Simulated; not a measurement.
# HgAs2O6, a composed functional: a self-consistent calculation at fixed positions

Program: an electronic-structure code (development build), plane waves with its own PAW datasets. The cell is disordered. It was generated, and needn't be a real material.

## Input

Lengths are in Å, energies in eV and positions fractional. Keys for the starting density, mixing and convergence are left out.

```yaml
crystal:
  lattice:
    - [4.264427, -0.878616, -1.015322]
    - [0.163173, 4.892343, -0.283439]
    - [0.37889, 0.593445, 4.915035]
  atoms:
    - { symbol: Hg, position: [0.472169, 0.207361, 0.121706] }
    - { symbol: As, position: [0.824084, 0.185583, 0.653294] }
    - { symbol: As, position: [0.968742, 0.691032, 0.876256] }
    - { symbol: O, position: [0.690252, 0.597052, 0.432467] }
    - { symbol: O, position: [0.289896, 0.092673, 0.556449] }
    - { symbol: O, position: [0.482382, 0.832881, 0.824073] }
    - { symbol: O, position: [0.304925, 0.481217, 0.657156] }
    - { symbol: O, position: [0.021837, 0.364981, 0.242031] }
    - { symbol: O, position: [0.303453, 0.73696, 0.294523] }
kpoints:
  mp_grid: { grid: [4, 4, 4], shift: [0.0, 0.5, 0.0] }
magnetization:
  spin_polarized: false
scf:
  occupations: { method: fermi_dirac }
  lower_state_search: "off"
hamiltonian:
  pseudopotentials: { kind: paw }
  xc: { exchange: r2scan, correlation: pbe }
basis:
  ecutwfc: 500
```

## Result

- Free energy: -26940.1670 eV per cell, -2993.3519 eV per atom (its zero depends on the PAW datasets)
- Energy extrapolated to zero smearing: -26940.0721 eV per cell
- Valence electrons: 86
- k-points at the start of the run: 32
- Spin: not polarised

Electrons near each atom are the smooth valence density's integral over a sphere (radii in Å: Hg 1.40, As 1.40, O 0.95). The spheres may overlap, only waves up to 11 Å⁻¹ are summed, and the values aren't ionic charges.

| Atom | Electrons |
|---|---|
| Hg 1 | 18.41 |
| As 2 | 13.65 |
| As 3 | 13.57 |
| O 4 | 5.37 |
| O 5 | 5.39 |
| O 6 | 5.45 |
| O 7 | 5.35 |
| O 8 | 5.41 |
| O 9 | 5.32 |

Long-wave Fourier components of the smooth valence density, as the integral over the cell of the density times exp(-iG·r), in electrons:

| h k l | d, Å | Re | Im |
|---|---|---|---|
| 0 0 1 | 4.884 | 1.98 | 5.88 |
| 0 1 0 | 4.843 | -1.80 | -10.1 |
| 1 0 0 | 4.357 | -5.00 | -0.90 |
| 1 0 -1 | 3.562 | 5.40 | -14.6 |
| 0 1 1 | 3.508 | -7.51 | 6.55 |
| 1 -1 0 | 3.496 | -12.2 | -9.42 |
| 0 1 -1 | 3.374 | 9.10 | 0.83 |
| 1 -1 -1 | 3.091 | 4.40 | -14.2 |
| 1 1 0 | 3.031 | -4.92 | 8.14 |
| 1 0 1 | 3.010 | -10.3 | 9.31 |
| 1 1 -1 | 2.689 | -8.91 | 10.1 |
| 1 -1 1 | 2.646 | -11.7 | -14.4 |
| 1 1 1 | 2.475 | -12.5 | 19.5 |
| 0 0 2 | 2.442 | -7.70 | -8.09 |

This state isn't known to be the ground state.
